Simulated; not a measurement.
# Ag2Ti, r2SCAN: a self-consistent calculation at fixed positions

Program: an electronic-structure code (development build), plane waves with its own PAW datasets. The cell is a known structure type with other elements put in, at an estimated volume. It was generated, and needn't be a real material.

## Input

Lengths are in Å, energies in eV and positions fractional. Keys for the starting density, mixing and convergence are left out.

```yaml
crystal:
  lattice:
    - [3.199828, 0.0, 0.0]
    - [-1.599914, 2.771136, 0.0]
    - [0.0, 0.0, 5.724245]
  atoms:
    - { symbol: Ag, position: [0.3333, 0.6667, 0.25] }
    - { symbol: Ag, position: [0.6667, 0.3333, 0.75] }
    - { symbol: Ti, position: [0.0, 0.0, 0.0] }
kpoints:
  mp_grid: { grid: [6, 6, 3], shift: [0.0, 0.0, 0.0] }
magnetization:
  spin_polarized: false
scf:
  occupations: { method: fermi_dirac }
  lower_state_search: "off"
hamiltonian:
  pseudopotentials: { kind: paw }
  xc: r2scan
basis:
  ecutwfc: 500
```

## Result

- Free energy: -17708.3376 eV per cell, -5902.7792 eV per atom (its zero depends on the PAW datasets)
- Energy extrapolated to zero smearing: -17708.3044 eV per cell
- Valence electrons: 50
- k-points at the start of the run: 34
- Spin: not polarised

Electrons near each atom are the smooth valence density's integral over a sphere (radii in Å: Ag 1.40, Ti 1.40). The spheres may overlap, only waves up to 11 Å⁻¹ are summed, and the values aren't ionic charges.

| Atom | Electrons |
|---|---|
| Ag 1 | 18.47 |
| Ag 2 | 18.47 |
| Ti 3 | 11.84 |

Long-wave Fourier components of the smooth valence density, as its integral over the cell times exp(-iG·r), in electrons:

| h k l | d, Å | Re | Im |
|---|---|---|---|
| 0 0 1 | 5.724 | 10.3 | 0.00 |
| 0 0 2 | 2.862 | -17.2 | 0.00 |
| 0 1 0 | 2.771 | -5.03 | 0.00 |
| 1 0 0 | 2.771 | -5.03 | 0.00 |
| 1 -1 0 | 2.771 | -5.04 | 0.00 |
| 0 1 1 | 2.494 | 24.7 | 0.00 |
| 0 1 -1 | 2.494 | -12.5 | 0.00 |
| 1 0 1 | 2.494 | -12.5 | 0.00 |
| 1 0 -1 | 2.494 | 24.7 | 0.00 |
| 1 -1 1 | 2.494 | 24.7 | 0.00 |
| 1 -1 -1 | 2.494 | -12.5 | 0.00 |
| 0 1 2 | 1.991 | 13.2 | 0.00 |
| 0 1 -2 | 1.991 | 13.0 | 0.00 |
| 1 0 2 | 1.991 | 13.0 | 0.00 |

This state isn't known to be the ground state.
